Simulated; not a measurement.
# Rb2I6Pt, r2SCAN: a self-consistent calculation at fixed positions

Program: an electronic-structure code (development build), plane waves with its own PAW datasets. The cell is strained, with displaced atoms. It was generated, and needn't be a real material.

## Input

Lengths are in Å, energies in eV and positions fractional. Keys for the starting density, mixing and convergence are left out.

```yaml
crystal:
  lattice:
    - [-0.056004, 5.465959, 5.555839]
    - [5.692074, -0.044431, 5.544266]
    - [5.782144, 5.544456, -0.134501]
  atoms:
    - { symbol: Rb, position: [0.246129, 0.254561, 0.270279] }
    - { symbol: Rb, position: [0.686474, 0.756971, 0.742781] }
    - { symbol: I, position: [0.214208, 0.259813, 0.746787] }
    - { symbol: I, position: [0.763111, 0.728239, 0.253292] }
    - { symbol: I, position: [0.774238, 0.245305, 0.248594] }
    - { symbol: I, position: [0.252723, 0.794666, 0.752329] }
    - { symbol: I, position: [0.178895, 0.801908, 0.277641] }
    - { symbol: I, position: [0.753216, 0.307965, 0.686696] }
    - { symbol: Pt, position: [0.970765, 0.980488, 0.037508] }
kpoints:
  mp_grid: { grid: [3, 3, 3], shift: [0.5, 0.0, 0.0] }
magnetization:
  spin_polarized: false
scf:
  occupations: { method: methfessel_paxton, width: 0.0876 }
  lower_state_search: "off"
hamiltonian:
  pseudopotentials: { kind: paw }
  xc: r2scan
basis:
  ecutwfc: 500
```

## Result

- Free energy: -64267.3228 eV per cell, -7140.8136 eV per atom (its zero depends on the PAW datasets)
- Energy extrapolated to zero smearing: -64267.3229 eV per cell
- Valence electrons: 138
- k-points at the start of the run: 14
- Spin: not polarised

Electrons near each atom are the smooth valence density's integral over a sphere (radii in Å: Rb 1.40, I 1.40, Pt 1.40). The spheres may overlap, only waves up to 11 Å⁻¹ are summed, and the values aren't ionic charges.

| Atom | Electrons |
|---|---|
| Rb 1 | 7.44 |
| Rb 2 | 7.46 |
| I 3 | 15.05 |
| I 4 | 15.12 |
| I 5 | 15.07 |
| I 6 | 15.10 |
| I 7 | 15.15 |
| I 8 | 15.06 |
| Pt 9 | 16.89 |

Long-wave Fourier components of the smooth valence density, as the integral over the cell of the density times exp(-iG·r), in electrons:

| h k l | d, Å | Re | Im |
|---|---|---|---|
| 0 0 1 | 6.622 | 5.60 | -4.44 |
| 1 0 0 | 6.497 | 26.4 | 3.95 |
| 0 1 0 | 6.486 | 17.0 | 1.32 |
| 1 1 1 | 6.415 | 23.8 | 1.28 |
| 0 1 1 | 5.764 | 29.2 | -2.39 |
| 1 1 0 | 5.615 | 28.3 | -10.5 |
| 1 0 1 | 5.526 | 31.7 | -12.7 |
| 1 0 -1 | 4.074 | -5.12 | 10.7 |
| 1 1 2 | 4.000 | 0.22 | 4.52 |
| 0 1 -1 | 3.983 | 1.74 | 11.4 |
| 1 -1 0 | 3.978 | 2.85 | -9.54 |
| 1 2 1 | 3.971 | -0.53 | -0.80 |
| 2 1 1 | 3.896 | -1.90 | -9.36 |
| 0 1 2 | 3.491 | -1.37 | -2.38 |

This state isn't known to be the ground state.
